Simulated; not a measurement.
# Hf, a composed functional: a self-consistent calculation at fixed positions

Program: an electronic-structure code (development build), plane waves with its own PAW datasets. The system is an isolated atom, molecule or cluster in a periodic box.

## Input

Lengths are in Å, energies in eV and positions fractional. Keys for the starting density, mixing and convergence are left out.

```yaml
crystal:
  lattice:
    - [9.257277, 0.0, 0.0]
    - [0.0, 9.21337, 0.0]
    - [0.0, 0.0, 9.055992]
  atoms:
    - { symbol: Hf, position: [0.5, 0.5, 0.5], spin: 2.0 }
kpoints:
  mp_grid: { grid: [1, 1, 1], shift: [0, 0, 0] }
magnetization:
  spin_polarized: true
scf:
  occupations: { method: fermi_dirac }
hamiltonian:
  pseudopotentials: { kind: paw }
  xc: { exchange: pbe, correlation: pbe, exx: { coeff: 0.133 } }
basis:
  ecutwfc: 420
```

## Result

- Free energy: -15714.0094 eV per cell, -15714.0094 eV per atom (its zero depends on the PAW datasets)
- Valence electrons: 26
- k-points at the start of the run: 1
- Spin: collinear
- Total spin moment of the cell: about 2.0 μB

Electrons near each atom are the smooth valence density's integral over a sphere (radii in Å: Hf 1.40). The spheres may overlap, only waves up to 11 Å⁻¹ are summed, and the values aren't ionic charges. The spin moments are the program's own, from other spheres that don't overlap.

| Atom | Electrons | Spin moment, μB |
|---|---|---|
| Hf 1 | 23.69 | 2.00 |

Long-wave Fourier components of the smooth valence density, as its integral over the cell times exp(-iG·r), in electrons:

| h k l | d, Å | Re | Im |
|---|---|---|---|
| 1 0 0 | 9.257 | -24.6 | 0.00 |
| 0 1 0 | 9.213 | -24.6 | 0.00 |
| 0 0 1 | 9.056 | -24.5 | 0.00 |
| 1 1 0 | 6.530 | 23.3 | 0.00 |
| 1 -1 0 | 6.530 | 23.3 | 0.00 |
| 1 0 1 | 6.473 | 23.3 | 0.00 |
| 1 0 -1 | 6.473 | 23.3 | 0.00 |
| 0 1 1 | 6.458 | 23.3 | 0.00 |
| 0 1 -1 | 6.458 | 23.3 | 0.00 |
| 1 1 1 | 5.297 | -22.2 | 0.00 |
| 1 1 -1 | 5.297 | -22.2 | 0.00 |
| 1 -1 1 | 5.297 | -22.2 | 0.00 |
| 1 -1 -1 | 5.297 | -22.2 | 0.00 |
| 2 0 0 | 4.629 | 21.4 | 0.00 |

This state isn't known to be the ground state.
